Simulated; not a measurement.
# Ce2Pt2Si4, a composed functional: a self-consistent calculation at fixed positions

Program: an electronic-structure code (development build), plane waves with its own PAW datasets. The cell is disordered. It was generated, and needn't be a real material.

## Input

Lengths are in Å, energies in eV and positions fractional. Keys for the starting density, mixing and convergence are left out.

```yaml
crystal:
  lattice:
    - [5.682847, -0.028115, 1.290965]
    - [-0.374035, 4.976006, -0.654528]
    - [-0.885303, 0.584288, 5.231794]
  atoms:
    - { symbol: Ce, position: [0.422522, 0.688079, 0.882082] }
    - { symbol: Ce, position: [0.111043, 0.15917, 0.154053] }
    - { symbol: Pt, position: [0.807716, 0.658408, 0.215879] }
    - { symbol: Pt, position: [0.511177, 0.960754, 0.396629] }
    - { symbol: Si, position: [0.651573, 0.238012, 0.045111] }
    - { symbol: Si, position: [0.963578, 0.467516, 0.571478] }
    - { symbol: Si, position: [0.2474, 0.205687, 0.646816] }
    - { symbol: Si, position: [0.87349, 0.98312, 0.611869] }
kpoints:
  mp_grid: { grid: [3, 4, 4], shift: [0.5, 0.0, 0.0] }
magnetization:
  spin_polarized: false
scf:
  occupations: { method: fermi_dirac, width: 0.0398 }
  lower_state_search: "off"
hamiltonian:
  pseudopotentials: { kind: paw }
  xc: { exchange: { b88: 0.23, pbe: 0.77 }, correlation: pbe }
basis:
  ecutwfc: 420
```

## Result

- Free energy: -40775.0891 eV per cell, -5096.8861 eV per atom (its zero depends on the PAW datasets)
- Energy extrapolated to zero smearing: -40775.0624 eV per cell
- Valence electrons: 76
- k-points at the start of the run: 26
- Spin: not polarised

Electrons near each atom are the smooth valence density's integral over a sphere (radii in Å: Ce 1.40, Pt 1.40, Si 1.40). The spheres may overlap, only waves up to 11 Å⁻¹ are summed, and the values aren't ionic charges.

| Atom | Electrons |
|---|---|
| Ce 1 | 9.46 |
| Ce 2 | 9.60 |
| Pt 3 | 17.20 |
| Pt 4 | 17.28 |
| Si 5 | 3.52 |
| Si 6 | 3.53 |
| Si 7 | 3.84 |
| Si 8 | 3.58 |

Long-wave Fourier components of the smooth valence density, as its integral over the cell times exp(-iG·r), in electrons:

| h k l | d, Å | Re | Im |
|---|---|---|---|
| 1 0 0 | 5.786 | -7.86 | 7.77 |
| 0 0 1 | 5.330 | -1.19 | -21.0 |
| 0 1 0 | 5.004 | 8.62 | 11.4 |
| 1 0 1 | 4.031 | 18.7 | -4.35 |
| 1 -1 0 | 4.000 | 0.84 | 1.76 |
| 1 0 -1 | 3.818 | -5.64 | 1.20 |
| 0 1 -1 | 3.650 | -16.2 | 4.83 |
| 0 1 1 | 3.646 | -5.92 | -3.62 |
| 1 1 0 | 3.601 | -21.7 | -13.5 |
| 1 -1 1 | 3.260 | 1.63 | -4.30 |
| 1 -1 -1 | 3.142 | 20.4 | 1.51 |
| 1 1 1 | 3.031 | 5.12 | 15.6 |
| 1 1 -1 | 2.939 | 14.9 | -21.1 |
| 2 0 0 | 2.893 | 5.37 | 5.25 |

This state isn't known to be the ground state.
